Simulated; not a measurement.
# Rb2I2H8, PBEsol: a self-consistent calculation at fixed positions

Program: an electronic-structure code (development build), plane waves with its own PAW datasets. The cell is a known structure type with other elements put in, then strained and with its atoms displaced. It was generated, and needn't be a real material.

## Input

Lengths are in Å, energies in eV and positions fractional. Keys for the starting density, mixing and convergence are left out.

```yaml
crystal:
  lattice:
    - [6.884136, 0.143986, -0.218584]
    - [0.143986, 6.376999, 0.183374]
    - [-0.159249, 0.133597, 4.720966]
  atoms:
    - { symbol: Rb, position: [0.258101, 0.258227, 0.334044] }
    - { symbol: Rb, position: [0.735413, 0.757737, 0.658564] }
    - { symbol: I, position: [0.257988, 0.760294, 0.029825] }
    - { symbol: I, position: [0.753201, 0.227227, 0.021862] }
    - { symbol: H, position: [0.429838, 0.735135, 0.173269] }
    - { symbol: H, position: [0.76593, 0.40414, 0.188103] }
    - { symbol: H, position: [0.064896, 0.759585, 0.195205] }
    - { symbol: H, position: [0.728815, 0.090015, 0.186397] }
    - { symbol: H, position: [0.921735, 0.250226, 0.831685] }
    - { symbol: H, position: [0.256031, 0.582739, 0.844196] }
    - { symbol: H, position: [0.569871, 0.259291, 0.790076] }
    - { symbol: H, position: [0.238686, 0.954007, 0.803131] }
kpoints:
  mp_grid: { grid: [3, 3, 4], shift: [0.0, 0.5, 0.5] }
magnetization:
  spin_polarized: false
scf:
  occupations: { method: fermi_dirac }
  lower_state_search: "off"
hamiltonian:
  pseudopotentials: { kind: paw }
  xc: pbesol
basis:
  ecutwfc: 420
```

## Result

- Free energy: -21394.2719 eV per cell, -1782.8560 eV per atom (its zero depends on the PAW datasets)
- Energy extrapolated to zero smearing: -21394.1724 eV per cell
- Valence electrons: 60
- k-points at the start of the run: 18
- Spin: not polarised

Electrons near each atom are the smooth valence density's integral over a sphere (radii in Å: Rb 1.40, I 1.40, H 0.66). The spheres may overlap, only waves up to 11 Å⁻¹ are summed, and the values aren't ionic charges.

| Atom | Electrons |
|---|---|
| Rb 1 | 7.49 |
| Rb 2 | 7.47 |
| I 3 | 16.02 |
| I 4 | 16.27 |
| H 5 | 0.94 |
| H 6 | 0.84 |
| H 7 | 0.73 |
| H 8 | 1.25 |
| H 9 | 0.77 |
| H 10 | 0.79 |
| H 11 | 0.72 |
| H 12 | 0.73 |

Long-wave Fourier components of the smooth valence density, as its integral over the cell times exp(-iG·r), in electrons:

| h k l | d, Å | Re | Im |
|---|---|---|---|
| 1 0 0 | 6.867 | -1.46 | -0.02 |
| 0 1 0 | 6.364 | 3.10 | -0.27 |
| 1 1 0 | 4.780 | 16.8 | 0.49 |
| 0 0 1 | 4.707 | 22.0 | -4.50 |
| 1 -1 0 | 4.564 | -16.4 | 2.62 |
| 1 0 -1 | 4.011 | 8.60 | 0.20 |
| 0 1 1 | 3.896 | -4.51 | 0.12 |
| 1 0 1 | 3.766 | -7.91 | -0.47 |
| 0 1 -1 | 3.682 | 8.81 | -0.32 |
| 2 0 0 | 3.434 | -32.5 | 1.29 |
| 1 -1 -1 | 3.429 | -27.5 | -2.02 |
| 1 1 -1 | 3.358 | 26.6 | 3.43 |
| 1 1 1 | 3.350 | 28.1 | -3.63 |
| 0 2 0 | 3.182 | -30.7 | -0.93 |

This state isn't known to be the ground state.
